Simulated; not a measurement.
# Sm4P4, a composed functional: a self-consistent calculation at fixed positions

Program: an electronic-structure code (development build), plane waves with its own PAW datasets. The cell is strained, with displaced atoms. It was generated, and needn't be a real material.

## Input

Lengths are in Å, energies in eV and positions fractional. Keys for the starting density, mixing and convergence are left out.

```yaml
crystal:
  lattice:
    - [-2.874337, 2.909515, 5.809835]
    - [2.917833, -2.853622, 5.803636]
    - [2.884349, 2.869833, 0.024847]
  atoms:
    - { symbol: Sm, position: [0.013453, 0.992017, 0.015566] }
    - { symbol: Sm, position: [0.001552, 0.499705, 0.50122] }
    - { symbol: Sm, position: [0.502958, 0.99596, 0.508621] }
    - { symbol: Sm, position: [0.494019, 0.488662, 0.989779] }
    - { symbol: P, position: [0.243904, 0.258344, 0.008278] }
    - { symbol: P, position: [0.240585, 0.753459, 0.492561] }
    - { symbol: P, position: [0.751913, 0.228555, 0.483225] }
    - { symbol: P, position: [0.741736, 0.73899, 0.023176] }
kpoints:
  mp_grid: { grid: [3, 3, 5], shift: [0.5, 0.5, 0.5] }
magnetization:
  spin_polarized: false
scf:
  occupations: { method: fermi_dirac }
  lower_state_search: "off"
hamiltonian:
  pseudopotentials: { kind: paw }
  xc: { exchange: rpw86, correlation: none }
basis:
  ecutwfc: 420
```

## Result

- Free energy: -35847.3145 eV per cell, -4480.9143 eV per atom (its zero depends on the PAW datasets)
- Energy extrapolated to zero smearing: -35846.7765 eV per cell
- Valence electrons: 84
- k-points at the start of the run: 23
- Spin: not polarised

Electrons near each atom are the smooth valence density's integral over a sphere (radii in Å: Sm 1.40, P 1.39). The spheres may overlap, only waves up to 11 Å⁻¹ are summed, and the values aren't ionic charges.

| Atom | Electrons |
|---|---|
| Sm 1 | 13.69 |
| Sm 2 | 13.68 |
| Sm 3 | 13.67 |
| Sm 4 | 13.66 |
| P 5 | 4.70 |
| P 6 | 4.70 |
| P 7 | 4.65 |
| P 8 | 4.65 |

Long-wave Fourier components of the smooth valence density, as its integral over the cell times exp(-iG·r), in electrons:

| h k l | d, Å | Re | Im |
|---|---|---|---|
| 1 0 0 | 6.687 | 0.21 | -1.54 |
| 0 1 0 | 6.678 | 0.16 | 0.07 |
| 1 1 0 | 5.806 | -0.09 | 1.21 |
| 1 -1 0 | 4.085 | -0.06 | -0.80 |
| 0 0 1 | 4.069 | -0.07 | -0.79 |
| 2 1 0 | 3.500 | 0.39 | -2.54 |
| 1 2 0 | 3.496 | 1.46 | -1.85 |
| 0 1 1 | 3.492 | -0.54 | -1.67 |
| 1 0 1 | 3.480 | 0.04 | -3.36 |
| 1 0 -1 | 3.471 | -0.61 | 0.74 |
| 0 1 -1 | 3.457 | -0.88 | 0.62 |
| 1 1 1 | 3.351 | 28.5 | -0.75 |
| 2 0 0 | 3.344 | 28.5 | -2.10 |
| 0 2 0 | 3.339 | 28.6 | 2.22 |

A later search on this cell and these settings reached a lower state, so the state above isn't the ground state.
